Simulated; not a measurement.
# K4Br4O11F, PBE: a self-consistent calculation at fixed positions

Program: an electronic-structure code (development build), plane waves with its own PAW datasets. The cell is a crystal's, with a point defect. It was generated, and needn't be a real material.

## Input

Lengths are in Å, energies in eV and positions fractional. Keys for the starting density, mixing and convergence are left out.

```yaml
crystal:
  lattice:
    - [5.987907, 3.499034, 5.581027]
    - [-5.81573, 3.320665, 5.504595]
    - [-0.034192, -3.49309, 2.824485]
  atoms:
    - { symbol: K, position: [0.998306, 0.993798, 0.994746] }
    - { symbol: K, position: [0.006397, 0.487221, 0.021562] }
    - { symbol: K, position: [0.491551, 0.012505, 0.018524] }
    - { symbol: K, position: [0.502121, 0.499216, 0.010476] }
    - { symbol: Br, position: [0.236507, 0.258944, 0.475695] }
    - { symbol: Br, position: [0.24923, 0.740746, 0.48553] }
    - { symbol: Br, position: [0.737547, 0.239212, 0.496011] }
    - { symbol: Br, position: [0.754802, 0.749641, 0.475956] }
    - { symbol: O, position: [0.280745, 0.051437, 0.548741] }
    - { symbol: O, position: [0.272973, 0.559183, 0.546312] }
    - { symbol: O, position: [0.768954, 0.059769, 0.543299] }
    - { symbol: O, position: [0.783811, 0.553516, 0.550955] }
    - { symbol: O, position: [0.276248, 0.266816, 0.110815] }
    - { symbol: O, position: [0.281791, 0.773694, 0.120065] }
    - { symbol: O, position: [0.759098, 0.286483, 0.119296] }
    - { symbol: O, position: [0.761326, 0.779417, 0.109274] }
    - { symbol: O, position: [0.061387, 0.272021, 0.572097] }
    - { symbol: O, position: [0.042815, 0.769237, 0.554699] }
    - { symbol: F, position: [0.558742, 0.266655, 0.548714] }
    - { symbol: O, position: [0.559618, 0.777528, 0.502618] }
kpoints:
  mp_grid: { grid: [2, 2, 4], shift: [0.0, 0.0, 0.5] }
magnetization:
  spin_polarized: false
scf:
  occupations: { method: gaussian, width: 0.0166 }
  lower_state_search: "off"
hamiltonian:
  pseudopotentials: { kind: paw }
  xc: pbe
basis:
  ecutwfc: 420
```

## Result

- Free energy: -24312.0275 eV per cell, -1215.6014 eV per atom (its zero depends on the PAW datasets)
- Energy extrapolated to zero smearing: -24312.0269 eV per cell
- Valence electrons: 137
- k-points at the start of the run: 8
- Spin: not polarised

Electrons near each atom are the smooth valence density's integral over a sphere (radii in Å: K 1.40, Br 1.40, O 0.95, F 0.96). The spheres may overlap, only waves up to 11 Å⁻¹ are summed, and the values aren't ionic charges.

| Atom | Electrons |
|---|---|
| K 1 | 7.81 |
| K 2 | 7.81 |
| K 3 | 7.82 |
| K 4 | 7.81 |
| Br 5 | 8.28 |
| Br 6 | 8.24 |
| Br 7 | 9.09 |
| Br 8 | 7.99 |
| O 9 | 5.60 |
| O 10 | 5.86 |
| O 11 | 5.87 |
| O 12 | 5.69 |
| O 13 | 5.76 |
| O 14 | 5.75 |
| O 15 | 5.69 |
| O 16 | 5.76 |
| O 17 | 5.83 |
| O 18 | 5.58 |
| F 19 | 6.90 |
| O 20 | 5.67 |

Long-wave Fourier components of the smooth valence density, as its integral over the cell times exp(-iG·r), in electrons:

| h k l | d, Å | Re | Im |
|---|---|---|---|
| 1 0 0 | 8.835 | -1.81 | 0.38 |
| 0 1 0 | 8.585 | -0.04 | -1.72 |
| 1 1 0 | 6.452 | -1.29 | 2.05 |
| 1 -1 0 | 5.899 | -1.20 | -1.27 |
| 0 0 1 | 4.455 | -15.9 | -5.18 |
| 2 0 0 | 4.418 | -14.0 | -2.89 |
| 0 2 0 | 4.293 | -15.3 | -0.74 |
| 0 1 1 | 4.125 | 2.23 | 0.01 |
| 1 0 1 | 4.101 | 0.54 | 2.11 |
| 2 1 0 | 4.079 | -3.11 | 0.68 |
| 1 2 0 | 4.004 | 0.33 | 1.02 |
| 1 1 1 | 3.908 | -1.18 | -0.40 |
| 1 0 -1 | 3.865 | -0.26 | -4.34 |
| 0 1 -1 | 3.803 | -2.28 | -0.67 |

This state isn't known to be the ground state.
